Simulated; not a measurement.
# Mo2Ta2N, PBE: a self-consistent calculation at fixed positions

Program: an electronic-structure code (development build), plane waves with its own PAW datasets. The cell is a crystal's, with a point defect. It was generated, and needn't be a real material.

## Input

Lengths are in Å, energies in eV and positions fractional. Keys for the starting density, mixing and convergence are left out.

```yaml
crystal:
  lattice:
    - [3.076977, 0.05074, -0.017119]
    - [0.05074, 3.103157, 0.135038]
    - [-0.04334, 0.341868, 7.67372]
  atoms:
    - { symbol: Mo, position: [0.941618, 0.425032, 0.890079] }
    - { symbol: Mo, position: [0.536638, 0.991546, 0.101075] }
    - { symbol: Ta, position: [0.999652, 0.516174, 0.32129] }
    - { symbol: Ta, position: [0.466149, 0.017997, 0.664278] }
    - { symbol: "N", position: [0.961198, 0.495912, 0.63193] }
kpoints:
  mp_grid: { grid: [6, 6, 3], shift: [0.5, 0.5, 0.0] }
magnetization:
  spin_polarized: false
scf:
  occupations: { method: fermi_dirac }
  lower_state_search: "off"
hamiltonian:
  pseudopotentials: { kind: paw }
  xc: pbe
basis:
  ecutwfc: 420
```

## Result

- Free energy: -30161.1775 eV per cell, -6032.2355 eV per atom (its zero depends on the PAW datasets)
- Energy extrapolated to zero smearing: -30161.1186 eV per cell
- Valence electrons: 59
- k-points at the start of the run: 54
- Spin: not polarised

Electrons near each atom are the smooth valence density's integral over a sphere (radii in Å: Mo 1.40, Ta 1.40, N 1.02). The spheres may overlap, only waves up to 11 Å⁻¹ are summed, and the values aren't ionic charges.

| Atom | Electrons |
|---|---|
| Mo 1 | 13.27 |
| Mo 2 | 13.06 |
| Ta 3 | 11.25 |
| Ta 4 | 11.56 |
| N 5 | 5.14 |

Long-wave Fourier components of the smooth valence density, as its integral over the cell times exp(-iG·r), in electrons:

| h k l | d, Å | Re | Im |
|---|---|---|---|
| 0 0 1 | 7.651 | 5.92 | 3.48 |
| 0 0 2 | 3.826 | -4.96 | -4.40 |
| 0 1 0 | 3.093 | -2.50 | -3.40 |
| 1 0 0 | 3.075 | 3.08 | 4.12 |
| 0 1 1 | 2.959 | 6.37 | -2.18 |
| 1 0 -1 | 2.867 | -2.03 | 3.43 |
| 1 0 1 | 2.841 | -2.22 | 3.66 |
| 0 1 -1 | 2.783 | -1.04 | -1.92 |
| 0 0 3 | 2.550 | 7.42 | 2.81 |
| 0 1 2 | 2.516 | 3.94 | -17.6 |
| 1 0 -2 | 2.413 | -0.62 | -14.9 |
| 1 0 2 | 2.381 | -2.63 | 16.9 |
| 0 1 -2 | 2.308 | -0.30 | 14.4 |
| 1 1 0 | 2.218 | -19.3 | -3.58 |

This state isn't known to be the ground state.
